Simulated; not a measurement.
# Li2Co2F8, a composed functional +U: a self-consistent calculation at fixed positions

Program: an electronic-structure code (development build), plane waves with its own PAW datasets. The cell matches entry 1000260 of the Crystallography Open Database, at 0.997 times its volume per atom.

## Input

Lengths are in Å, energies in eV and positions fractional. Keys for the starting density, mixing and convergence are left out.

```yaml
crystal:
  lattice:
    - [5.42938245, 0.0, 0.0]
    - [0.0, 4.64754898, 0.0]
    - [-2.26081427, 0.0, 5.05010282]
  atoms:
    - { symbol: Li, position: [0.5, 0.5, 0.0] }
    - { symbol: Li, position: [0.5, 0.0, 0.5] }
    - { symbol: Co, position: [0.0, 0.0, 0.0], spin: 3.0 }
    - { symbol: Co, position: [0.0, 0.5, 0.5], spin: 3.0 }
    - { symbol: F, position: [0.8532, 0.7948, 0.6684] }
    - { symbol: F, position: [0.1468, 0.2948, 0.8316] }
    - { symbol: F, position: [0.1468, 0.2052, 0.3316] }
    - { symbol: F, position: [0.8532, 0.7052, 0.1684] }
    - { symbol: F, position: [0.3246, 0.6853, 0.6213] }
    - { symbol: F, position: [0.6754, 0.1853, 0.8787] }
    - { symbol: F, position: [0.6754, 0.3147, 0.3787] }
    - { symbol: F, position: [0.3246, 0.8147, 0.1213] }
kpoints:
  mp_grid: { grid: [4, 4, 4], shift: [0.0, 0.0, 0.5] }
magnetization:
  spin_polarized: true
scf:
  occupations: { method: fermi_dirac }
  lower_state_search: full
hamiltonian:
  pseudopotentials: { kind: paw }
  xc:
    exchange: { pbe: { weight: 1.0, kappa: 0.617, mu: 0.2017 } }
    correlation: { pbe: 1.0 }
  hubbard:
    projectors: all-electron-ortho-atomic
    sites: [{ species: Co, l: d, u_eff: 6.28 }]
basis:
  ecutwfc: 420
```

## Result

- Free energy: -17087.3641 eV per cell, -1423.9470 eV per atom (its zero depends on the PAW datasets)
- Energy extrapolated to zero smearing: -17087.3641 eV per cell
- Valence electrons: 96
- k-points at the start of the run: 32 (the crystal's symmetry wasn't imposed)
- Spin: collinear
- Total spin moment of the cell: about 0.0 μB

Electrons near each atom are the smooth valence density's integral over a sphere (radii in Å: Li 1.40, Co 1.39, F 0.96). The spheres may overlap, only waves up to 11 Å⁻¹ are summed, and the values aren't ionic charges. The spin moments are the program's own, from other spheres that don't overlap.

| Atom | Electrons | Spin moment, μB |
|---|---|---|
| Li 1 | 3.39 | 0.00 |
| Li 2 | 3.39 | 0.00 |
| Co 3 | 17.18 | -3.07 |
| Co 4 | 17.18 | 3.07 |
| F 5 | 6.74 | -0.01 |
| F 6 | 6.74 | 0.01 |
| F 7 | 6.74 | -0.01 |
| F 8 | 6.74 | 0.01 |
| F 9 | 6.72 | 0.15 |
| F 10 | 6.72 | -0.15 |
| F 11 | 6.72 | 0.15 |
| F 12 | 6.72 | -0.15 |

Long-wave Fourier components of the smooth valence density, as its integral over the cell times exp(-iG·r), in electrons:

| h k l | d, Å | Re | Im |
|---|---|---|---|
| 1 0 0 | 4.955 | 28.4 | 0.00 |
| 0 1 1 | 3.420 | 25.3 | 0.00 |
| 0 1 -1 | 3.420 | 25.3 | 0.00 |
| 1 1 0 | 3.390 | 1.26 | 0.00 |
| 1 -1 0 | 3.390 | -1.26 | 0.00 |
| 1 1 -1 | 3.269 | 34.2 | 0.00 |
| 1 -1 -1 | 3.269 | 34.2 | 0.00 |
| 1 0 -2 | 2.750 | 17.1 | 0.00 |
| 0 0 2 | 2.525 | 16.3 | 0.00 |
| 1 1 1 | 2.509 | 12.8 | 0.00 |
| 1 -1 1 | 2.509 | 12.8 | 0.00 |
| 2 0 0 | 2.478 | 8.62 | 0.00 |
| 1 1 -2 | 2.367 | 6.63 | 0.00 |
| 1 -1 -2 | 2.367 | -6.63 | 0.00 |

This state isn't known to be the ground state.
